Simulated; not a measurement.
# MnCrSiGa, PBE: a self-consistent calculation at fixed positions

Program: an electronic-structure code (development build), plane waves with its own PAW datasets. The cell is a known structure type with other elements put in, at an estimated volume. It was generated, and needn't be a real material.

## Input

Lengths are in Å, energies in eV and positions fractional. Keys for the starting density, mixing and convergence are left out.

```yaml
crystal:
  lattice:
    - [4.03993878, 0.0, 0.0]
    - [0.0, 4.03993878, 0.0]
    - [0.0, 0.0, 4.03993878]
  atoms:
    - { symbol: Mn, position: [0.0, 0.0, 0.0], spin: 4.04, spin_axis: [0.0, 0.0, 1.0] }
    - { symbol: Cr, position: [0.0, 0.5, 0.5], spin: 2.7, spin_axis: [0.32982, 0.0, -0.94404] }
    - { symbol: Si, position: [0.5, 0.0, 0.5] }
    - { symbol: Ga, position: [0.5, 0.5, 0.0] }
kpoints:
  mp_grid: { grid: [5, 5, 5], shift: [0.0, 0.0, 0.0] }
magnetization:
  noncollinear: true
  spin_orbit: false
scf:
  occupations: { method: fermi_dirac, width: 0.0695 }
hamiltonian:
  pseudopotentials: { kind: paw }
  xc: pbe
basis:
  ecutwfc: 420
```

## Result

The moments were held by a constraint that the input above leaves out: spin_locking {"lock_directions": true}.

- Free energy: -11694.8464 eV per cell, -2923.7116 eV per atom (its zero depends on the PAW datasets)
- Energy extrapolated to zero smearing: -11694.8231 eV per cell
- Valence electrons: 46
- k-points at the start of the run: 27
- Spin: spinor wavefunctions
- Total spin moment of the cell: about (1.0, 0.0, 0.6) μB

Electrons near each atom are the smooth valence density's integral over a sphere (radii in Å: Mn 1.40, Cr 1.40, Si 1.40, Ga 1.40). The spheres may overlap, only waves up to 11 Å⁻¹ are summed, and the values aren't ionic charges. The spin moments are the program's own, under a smooth weight round each atom that overlaps its neighbours', so an atom can show some of a neighbour's spin and they needn't add up to the total.

| Atom | Electrons | Spin moment (x, y, z), μB |
|---|---|---|
| Mn 1 | 14.08 | 0.00, 0.00, 3.27 |
| Cr 2 | 13.01 | 0.92, 0.00, -2.63 |
| Si 3 | 3.09 | -0.01, 0.00, 0.01 |
| Ga 4 | 12.03 | -0.01, 0.00, 0.00 |

Long-wave Fourier components of the smooth valence density, as its integral over the cell times exp(-iG·r), in electrons:

| h k l | d, Å | Re | Im |
|---|---|---|---|
| 0 0 1 | 4.040 | 9.45 | 0.00 |
| 0 1 0 | 4.040 | -7.44 | 0.00 |
| 1 0 0 | 4.040 | 10.7 | 0.00 |
| 0 1 1 | 2.857 | 9.35 | 0.00 |
| 0 1 -1 | 2.857 | 9.35 | 0.00 |
| 1 0 1 | 2.857 | -6.94 | 0.00 |
| 1 0 -1 | 2.857 | -6.94 | 0.00 |
| 1 1 0 | 2.857 | 8.92 | 0.00 |
| 1 -1 0 | 2.857 | 8.92 | 0.00 |
| 1 1 1 | 2.333 | 24.4 | 0.00 |
| 1 1 -1 | 2.333 | 24.4 | 0.00 |
| 1 -1 1 | 2.333 | 24.4 | 0.00 |
| 1 -1 -1 | 2.333 | 24.4 | 0.00 |
| 0 0 2 | 2.020 | 21.3 | 0.00 |
